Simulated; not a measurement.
# Ag3Bi3Se6KScS2, PBE: a self-consistent calculation at fixed positions

Program: an electronic-structure code (development build), plane waves with its own PAW datasets. The cell is a stack of two films. It was generated, and needn't be a real material.

## Input

Lengths are in Å, energies in eV and positions fractional. Keys for the starting density, mixing and convergence are left out.

```yaml
crystal:
  lattice:
    - [13.723763, 0.053161, 0.052585]
    - [0.015095, 4.022987, -0.073924]
    - [0.028361, -0.140416, 7.371756]
  atoms:
    - { symbol: Ag, position: [0.491644, 0.182887, 0.574152] }
    - { symbol: Bi, position: [0.975143, 0.191357, 0.580162] }
    - { symbol: Ag, position: [0.140427, 0.127304, 0.111571] }
    - { symbol: Ag, position: [0.798888, 0.689315, 0.349682] }
    - { symbol: Bi, position: [0.639875, 0.20092, 0.142376] }
    - { symbol: Bi, position: [0.317244, 0.703107, 0.372873] }
    - { symbol: Se, position: [0.721147, 0.171989, 0.577157] }
    - { symbol: Se, position: [0.227851, 0.140017, 0.582334] }
    - { symbol: Se, position: [0.409612, 0.173703, 0.131498] }
    - { symbol: Se, position: [0.544505, 0.717508, 0.338412] }
    - { symbol: Se, position: [0.895124, 0.161233, 0.144571] }
    - { symbol: Se, position: [0.074574, 0.680234, 0.338145] }
    - { symbol: K, position: [0.057083, 0.690315, 0.851331] }
    - { symbol: Sc, position: [0.555209, 0.655189, 0.890824] }
    - { symbol: S, position: [0.349306, 0.172257, 0.841508] }
    - { symbol: S, position: [0.760185, 0.162564, 0.886723] }
kpoints:
  mp_grid: { grid: [2, 5, 3], shift: [0.5, 0.0, 0.5] }
magnetization:
  spin_polarized: false
scf:
  occupations: { method: gaussian, width: 0.0807 }
  lower_state_search: "off"
hamiltonian:
  pseudopotentials: { kind: paw }
  xc: pbe
basis:
  ecutwfc: 420
```

## Result

- Free energy: -98250.3506 eV per cell, -6140.6469 eV per atom (its zero depends on the PAW datasets)
- Energy extrapolated to zero smearing: -98250.3309 eV per cell
- Valence electrons: 230
- k-points at the start of the run: 15
- Spin: not polarised

Electrons near each atom are the smooth valence density's integral over a sphere (radii in Å: Ag 1.40, Bi 1.40, Se 1.40, K 1.40, Sc 1.40, S 1.32). The spheres may overlap, only waves up to 11 Å⁻¹ are summed, and the values aren't ionic charges.

| Atom | Electrons |
|---|---|
| Ag 1 | 17.98 |
| Bi 2 | 12.71 |
| Ag 3 | 17.94 |
| Ag 4 | 17.90 |
| Bi 5 | 12.95 |
| Bi 6 | 12.72 |
| Se 7 | 14.87 |
| Se 8 | 14.97 |
| Se 9 | 15.03 |
| Se 10 | 15.02 |
| Se 11 | 14.77 |
| Se 12 | 14.85 |
| K 13 | 7.95 |
| Sc 14 | 9.28 |
| S 15 | 5.20 |
| S 16 | 5.28 |

Long-wave Fourier components of the smooth valence density, as its integral over the cell times exp(-iG·r), in electrons:

| h k l | d, Å | Re | Im |
|---|---|---|---|
| 1 0 0 | 13.723 | -9.38 | 2.55 |
| 0 0 1 | 7.368 | -28.6 | -44.5 |
| 2 0 0 | 6.862 | 10.6 | -11.3 |
| 1 0 1 | 6.513 | 7.58 | -7.11 |
| 1 0 -1 | 6.470 | 0.71 | 1.84 |
| 2 0 1 | 5.041 | 11.4 | -5.28 |
| 2 0 -1 | 5.002 | 4.41 | -6.00 |
| 3 0 0 | 4.574 | -18.5 | -13.4 |
| 0 1 0 | 4.021 | 30.5 | -33.2 |
| 3 0 1 | 3.900 | -5.33 | 10.3 |
| 3 0 -1 | 3.873 | 8.15 | -15.7 |
| 1 1 0 | 3.867 | 0.08 | -2.51 |
| 1 -1 0 | 3.850 | 1.37 | -12.6 |
| 0 0 2 | 3.684 | 6.45 | -23.3 |

This state isn't known to be the ground state.
